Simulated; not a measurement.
# RuF3, PBE +U with spin-orbit coupling: a self-consistent calculation at fixed positions

Program: an electronic-structure code (development build), plane waves with its own PAW datasets. The cell is a known structure type with other elements put in, at an estimated volume. It was generated, and needn't be a real material.

## Input

Lengths are in Å, energies in eV and positions fractional. Keys for the starting density, mixing and convergence are left out.

```yaml
crystal:
  lattice:
    - [3.98727302, 0.0, 0.0]
    - [0.0, 3.98727302, 0.0]
    - [0.0, 0.0, 3.98727302]
  atoms:
    - { symbol: Ru, position: [0.0, 0.0, 0.0] }
    - { symbol: F, position: [0.5, 0.0, 0.0] }
    - { symbol: F, position: [0.0, 0.5, 0.0] }
    - { symbol: F, position: [0.0, 0.0, 0.5] }
kpoints:
  mp_grid: { grid: [5, 5, 5], shift: [0.5, 0.5, 0.5] }
magnetization:
  noncollinear: true
  spin_orbit: true
scf:
  occupations: { method: fermi_dirac }
hamiltonian:
  pseudopotentials: { kind: paw_fr }
  xc: pbe
  hubbard:
    projectors: all-electron-ortho-atomic
    sites: [{ species: Ru, l: d, u_eff: 3.81 }]
basis:
  ecutwfc: 420
```

## Result

- Free energy: -8300.3667 eV per cell, -2075.0917 eV per atom (its zero depends on the PAW datasets)
- Energy extrapolated to zero smearing: -8300.3354 eV per cell
- Valence electrons: 37
- k-points at the start of the run: 10
- Spin: spinor wavefunctions, with every site's spin moment under 0.01 μB

Electrons near each atom are the smooth valence density's integral over a sphere (radii in Å: Ru 1.40, F 0.96). The spheres may overlap, only waves up to 11 Å⁻¹ are summed, and the values aren't ionic charges.

| Atom | Electrons |
|---|---|
| Ru 1 | 15.28 |
| F 2 | 6.74 |
| F 3 | 6.74 |
| F 4 | 6.74 |

Eigenvalues of the Hubbard occupation matrices (spin and orbital together):

- Ru 1 4d: 0.24 0.24 0.24 0.24 0.67 0.67 0.98 0.98 0.98 0.98

Long-wave Fourier components of the smooth valence density, as its integral over the cell times exp(-iG·r), in electrons:

| h k l | d, Å | Re | Im |
|---|---|---|---|
| 0 0 1 | 3.987 | 17.6 | 0.00 |
| 0 1 0 | 3.987 | 17.6 | 0.00 |
| 1 0 0 | 3.987 | 17.6 | 0.00 |
| 0 1 1 | 2.819 | 3.66 | 0.00 |
| 0 1 -1 | 2.819 | 3.66 | 0.00 |
| 1 0 1 | 2.819 | 3.66 | 0.00 |
| 1 0 -1 | 2.819 | 3.66 | 0.00 |
| 1 1 0 | 2.819 | 3.66 | 0.00 |
| 1 -1 0 | 2.819 | 3.66 | 0.00 |
| 1 1 1 | 2.302 | -6.43 | 0.00 |
| 1 1 -1 | 2.302 | -6.43 | 0.00 |
| 1 -1 1 | 2.302 | -6.43 | 0.00 |
| 1 -1 -1 | 2.302 | -6.43 | 0.00 |
| 0 0 2 | 1.994 | 17.6 | 0.00 |

A later search on this cell and these settings reached a state 101 meV per atom lower, so the state above isn't the ground state.
